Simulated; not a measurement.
# Pd6Tm2, PBE: a self-consistent calculation at fixed positions

Program: an electronic-structure code (development build), plane waves with its own PAW datasets. The cell matches entry 1539754 of the Crystallography Open Database, at 1.017 times its volume per atom.

## Input

Lengths are in Å, energies in eV and positions fractional. Keys for the starting density, mixing and convergence are left out.

```yaml
crystal:
  lattice:
    - [4.06030502, 4.06030502, 0.0]
    - [4.06030502, -4.06030502, 0.0]
    - [0.0, 0.0, 4.06030502]
  atoms:
    - { symbol: Pd, position: [0.25, 0.75, 0.5] }
    - { symbol: Pd, position: [0.75, 0.25, 0.5] }
    - { symbol: Pd, position: [0.25, 0.25, 0.5] }
    - { symbol: Pd, position: [0.75, 0.75, 0.5] }
    - { symbol: Pd, position: [0.0, 0.5, 0.0] }
    - { symbol: Pd, position: [0.5, 0.0, 0.0] }
    - { symbol: Tm, position: [0.0, 0.0, 0.0] }
    - { symbol: Tm, position: [0.5, 0.5, 0.0] }
kpoints:
  mp_grid: { grid: [3, 3, 5], shift: [0.0, 0.0, 0.0] }
magnetization:
  spin_polarized: true
scf:
  occupations: { method: fermi_dirac }
hamiltonian:
  pseudopotentials: { kind: paw }
  xc: pbe
basis:
  ecutwfc: 420
```

## Result

- Free energy: -67666.0677 eV per cell, -8458.2585 eV per atom (its zero depends on the PAW datasets)
- Energy extrapolated to zero smearing: -67665.7893 eV per cell
- Valence electrons: 154
- k-points at the start of the run: 23 (the crystal's symmetry wasn't imposed)
- Spin: collinear
- Total spin moment of the cell: about 3.6 μB

Electrons near each atom are the smooth valence density's integral over a sphere (radii in Å: Pd 1.40, Tm 1.40). The spheres may overlap, only waves up to 11 Å⁻¹ are summed, and the values aren't ionic charges. The spin moments are the program's own, from other spheres that don't overlap.

| Atom | Electrons | Spin moment, μB |
|---|---|---|
| Pd 1 | 17.32 | 0.04 |
| Pd 2 | 17.32 | 0.04 |
| Pd 3 | 17.32 | 0.04 |
| Pd 4 | 17.32 | 0.04 |
| Pd 5 | 17.32 | 0.04 |
| Pd 6 | 17.32 | 0.04 |
| Tm 7 | 21.04 | 1.63 |
| Tm 8 | 21.04 | 1.63 |

Long-wave Fourier components of the smooth valence density, as its integral over the cell times exp(-iG·r), in electrons:

| h k l | d, Å | Re | Im |
|---|---|---|---|
| 0 0 1 | 4.060 | 8.22 | 0.00 |
| 1 1 0 | 4.060 | 8.19 | 0.00 |
| 1 -1 0 | 4.060 | 8.19 | 0.00 |
| 0 2 0 | 2.871 | 8.06 | 0.00 |
| 1 1 1 | 2.871 | 8.09 | 0.00 |
| 1 1 -1 | 2.871 | 8.09 | 0.00 |
| 1 -1 1 | 2.871 | 8.09 | 0.00 |
| 1 -1 -1 | 2.871 | 8.09 | 0.00 |
| 2 0 0 | 2.871 | 8.06 | 0.00 |
| 0 2 1 | 2.344 | 81.4 | 0.00 |
| 0 2 -1 | 2.344 | 81.4 | 0.00 |
| 2 0 1 | 2.344 | 81.4 | 0.00 |
| 2 0 -1 | 2.344 | 81.4 | 0.00 |
| 0 0 2 | 2.030 | 68.8 | 0.00 |

This state isn't known to be the ground state. An open f shell has many self-consistent states, and a run often ends in a higher one.
